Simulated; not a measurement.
# N8, r2SCAN: a self-consistent calculation at fixed positions

Program: an electronic-structure code (development build), plane waves with its own PAW datasets. The cell is strained, with displaced atoms. It was generated, and needn't be a real material.

## Input

Lengths are in Å, energies in eV and positions fractional. Keys for the starting density, mixing and convergence are left out.

```yaml
crystal:
  lattice:
    - [5.65485666, -0.01694993, 0.01980487]
    - [-0.01694993, 5.70843309, -0.22069425]
    - [0.01980487, -0.22069425, 5.71205365]
  atoms:
    - { symbol: "N", position: [0.03759063, 0.04952112, 0.05467128] }
    - { symbol: "N", position: [0.45928568, 0.94169031, 0.55395541] }
    - { symbol: "N", position: [0.56159977, 0.44567003, 0.97132302] }
    - { symbol: "N", position: [0.95559239, 0.54759038, 0.42300092] }
    - { symbol: "N", position: [0.93951213, 0.95311686, 0.92589406] }
    - { symbol: "N", position: [0.54782011, 0.05189358, 0.44914438] }
    - { symbol: "N", position: [0.45435556, 0.5623157, 0.04508868] }
    - { symbol: "N", position: [0.03690697, 0.44016961, 0.55416941] }
kpoints:
  mp_grid: { grid: [3, 3, 3], shift: [0.0, 0.0, 0.0] }
magnetization:
  spin_polarized: false
scf:
  occupations: { method: fermi_dirac }
  lower_state_search: "off"
hamiltonian:
  pseudopotentials: { kind: paw }
  xc: r2scan
basis:
  ecutwfc: 500
```

## Result

- Free energy: -3076.5770 eV per cell, -384.5721 eV per atom (its zero depends on the PAW datasets)
- Energy extrapolated to zero smearing: -3076.5770 eV per cell
- Valence electrons: 40
- k-points at the start of the run: 14
- Spin: not polarised

Electrons near each atom are the smooth valence density's integral over a sphere (radii in Å: N 1.02). The spheres may overlap, only waves up to 11 Å⁻¹ are summed, and the values aren't ionic charges.

| Atom | Electrons |
|---|---|
| N 1 | 5.75 |
| N 2 | 5.82 |
| N 3 | 6.05 |
| N 4 | 5.49 |
| N 5 | 5.75 |
| N 6 | 5.82 |
| N 7 | 6.05 |
| N 8 | 5.49 |

Long-wave Fourier components of the smooth valence density, as its integral over the cell times exp(-iG·r), in electrons:

| h k l | d, Å | Re | Im |
|---|---|---|---|
| 0 0 1 | 5.699 | 0.31 | -0.45 |
| 0 1 0 | 5.696 | 0.19 | -0.01 |
| 1 0 0 | 5.655 | 0.11 | 1.40 |
| 0 1 -1 | 4.194 | -0.42 | -1.13 |
| 1 0 1 | 4.027 | -0.22 | 0.74 |
| 1 -1 0 | 4.024 | -0.58 | 0.91 |
| 1 1 0 | 4.002 | 0.15 | -0.66 |
| 1 0 -1 | 4.001 | -0.08 | 0.37 |
| 0 1 1 | 3.882 | -0.66 | 1.54 |
| 1 -1 1 | 3.383 | 22.9 | 0.29 |
| 1 1 -1 | 3.354 | 24.0 | -0.18 |
| 1 1 1 | 3.201 | 23.0 | 0.36 |
| 1 -1 -1 | 3.199 | 23.5 | -0.58 |
| 0 0 2 | 2.850 | 18.7 | 0.42 |

This state isn't known to be the ground state.
